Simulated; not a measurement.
# K2FBr6, PBE: a self-consistent calculation at fixed positions

Program: an electronic-structure code (development build), plane waves with its own PAW datasets. The cell is a known structure type with other elements put in, at an estimated volume. It was generated, and needn't be a real material.

## Input

Lengths are in Å, energies in eV and positions fractional. Keys for the starting density, mixing and convergence are left out.

```yaml
crystal:
  lattice:
    - [0.0, 5.20208, 5.20208]
    - [5.20208, 0.0, 5.20208]
    - [5.20208, 5.20208, 0.0]
  atoms:
    - { symbol: K, position: [0.25, 0.25, 0.25] }
    - { symbol: K, position: [0.75, 0.75, 0.75] }
    - { symbol: F, position: [0.0, 0.0, 0.0] }
    - { symbol: Br, position: [0.76, 0.24, 0.24] }
    - { symbol: Br, position: [0.24, 0.76, 0.24] }
    - { symbol: Br, position: [0.24, 0.76, 0.76] }
    - { symbol: Br, position: [0.76, 0.24, 0.76] }
    - { symbol: Br, position: [0.24, 0.24, 0.76] }
    - { symbol: Br, position: [0.76, 0.76, 0.24] }
kpoints:
  mp_grid: { grid: [3, 3, 3], shift: [0.0, 0.0, 0.0] }
magnetization:
  spin_polarized: false
scf:
  occupations: { method: fermi_dirac }
  lower_state_search: "off"
hamiltonian:
  pseudopotentials: { kind: paw }
  xc: pbe
basis:
  ecutwfc: 420
```

## Result

- Free energy: -20584.6644 eV per cell, -2287.1849 eV per atom (its zero depends on the PAW datasets)
- Energy extrapolated to zero smearing: -20584.4747 eV per cell
- Valence electrons: 67
- k-points at the start of the run: 4
- Spin: not polarised

Electrons near each atom are the smooth valence density's integral over a sphere (radii in Å: K 1.40, F 0.96, Br 1.40). The spheres may overlap, only waves up to 11 Å⁻¹ are summed, and the values aren't ionic charges.

| Atom | Electrons |
|---|---|
| K 1 | 7.78 |
| K 2 | 7.78 |
| F 3 | 6.49 |
| Br 4 | 5.84 |
| Br 5 | 5.84 |
| Br 6 | 5.84 |
| Br 7 | 5.84 |
| Br 8 | 5.84 |
| Br 9 | 5.84 |

Long-wave Fourier components of the smooth valence density, as its integral over the cell times exp(-iG·r), in electrons:

| h k l | d, Å | Re | Im |
|---|---|---|---|
| 0 0 1 | 6.007 | 8.63 | 0.00 |
| 0 1 0 | 6.007 | 8.63 | 0.00 |
| 1 0 0 | 6.007 | 8.63 | 0.00 |
| 1 1 1 | 6.007 | 8.63 | 0.00 |
| 0 1 1 | 5.202 | 2.80 | 0.00 |
| 1 0 1 | 5.202 | 2.80 | 0.00 |
| 1 1 0 | 5.202 | 2.80 | 0.00 |
| 0 1 -1 | 3.678 | 9.89 | 0.00 |
| 1 0 -1 | 3.678 | 9.89 | 0.00 |
| 1 1 2 | 3.678 | 9.89 | 0.00 |
| 1 2 1 | 3.678 | 9.89 | 0.00 |
| 1 -1 0 | 3.678 | 9.89 | 0.00 |
| 2 1 1 | 3.678 | 9.89 | 0.00 |
| 0 1 2 | 3.137 | 5.07 | 0.00 |

This state isn't known to be the ground state.
